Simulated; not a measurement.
# Au2ClSi2, r2SCAN with spin-orbit coupling: a self-consistent calculation at fixed positions

Program: an electronic-structure code (development build), plane waves with its own PAW datasets. The cell is a known structure type with other elements put in, at an estimated volume. It was generated, and needn't be a real material.

## Input

Lengths are in Å, energies in eV and positions fractional. Keys for the starting density, mixing and convergence are left out.

```yaml
crystal:
  lattice:
    - [0.0, 4.38, 0.0]
    - [4.38, 0.0, 0.0]
    - [2.19, 2.19, -5.13401]
  atoms:
    - { symbol: Au, position: [0.75, 0.25, 0.5] }
    - { symbol: Au, position: [0.25, 0.75, 0.5] }
    - { symbol: Cl, position: [0.0, 0.0, 0.0] }
    - { symbol: Si, position: [0.375, 0.375, 0.25] }
    - { symbol: Si, position: [0.625, 0.625, 0.75] }
kpoints:
  mp_grid: { grid: [5, 5, 4], shift: [0.0, 0.0, 0.5] }
magnetization:
  noncollinear: true
  spin_orbit: true
scf:
  occupations: { method: cold, width: 0.1287 }
hamiltonian:
  pseudopotentials: { kind: paw_fr }
  xc: r2scan
basis:
  ecutwfc: 500
```

## Result

- Free energy: -28637.4638 eV per cell, -5727.4928 eV per atom (its zero depends on the PAW datasets)
- Energy extrapolated to zero smearing: -28637.4647 eV per cell
- Valence electrons: 53
- k-points at the start of the run: 30
- Spin: spinor wavefunctions, with every site's spin moment under 0.01 μB

Electrons near each atom are the smooth valence density's integral over a sphere (radii in Å: Au 1.40, Cl 1.28, Si 1.40). The spheres may overlap, only waves up to 11 Å⁻¹ are summed, and the values aren't ionic charges.

| Atom | Electrons |
|---|---|
| Au 1 | 17.96 |
| Au 2 | 17.96 |
| Cl 3 | 6.14 |
| Si 4 | 3.25 |
| Si 5 | 3.25 |

Long-wave Fourier components of the smooth valence density, as its integral over the cell times exp(-iG·r), in electrons:

| h k l | d, Å | Re | Im |
|---|---|---|---|
| 0 0 1 | 5.134 | -26.2 | 0.00 |
| 0 1 0 | 4.029 | 2.22 | 0.00 |
| 0 1 1 | 4.029 | 2.22 | 0.00 |
| 1 0 0 | 4.029 | 2.22 | 0.00 |
| 1 0 1 | 4.029 | 2.22 | 0.00 |
| 1 1 1 | 3.097 | -18.1 | 0.00 |
| 1 -1 0 | 3.097 | -18.1 | 0.00 |
| 0 1 2 | 2.697 | 3.96 | 0.00 |
| 0 1 -1 | 2.697 | 3.96 | 0.00 |
| 1 0 2 | 2.697 | 3.96 | 0.00 |
| 1 0 -1 | 2.697 | 3.96 | 0.00 |
| 1 1 0 | 2.652 | 23.6 | 0.00 |
| 1 1 2 | 2.652 | 23.6 | 0.00 |
| 1 -1 1 | 2.652 | 23.6 | 0.00 |

This state isn't known to be the ground state.
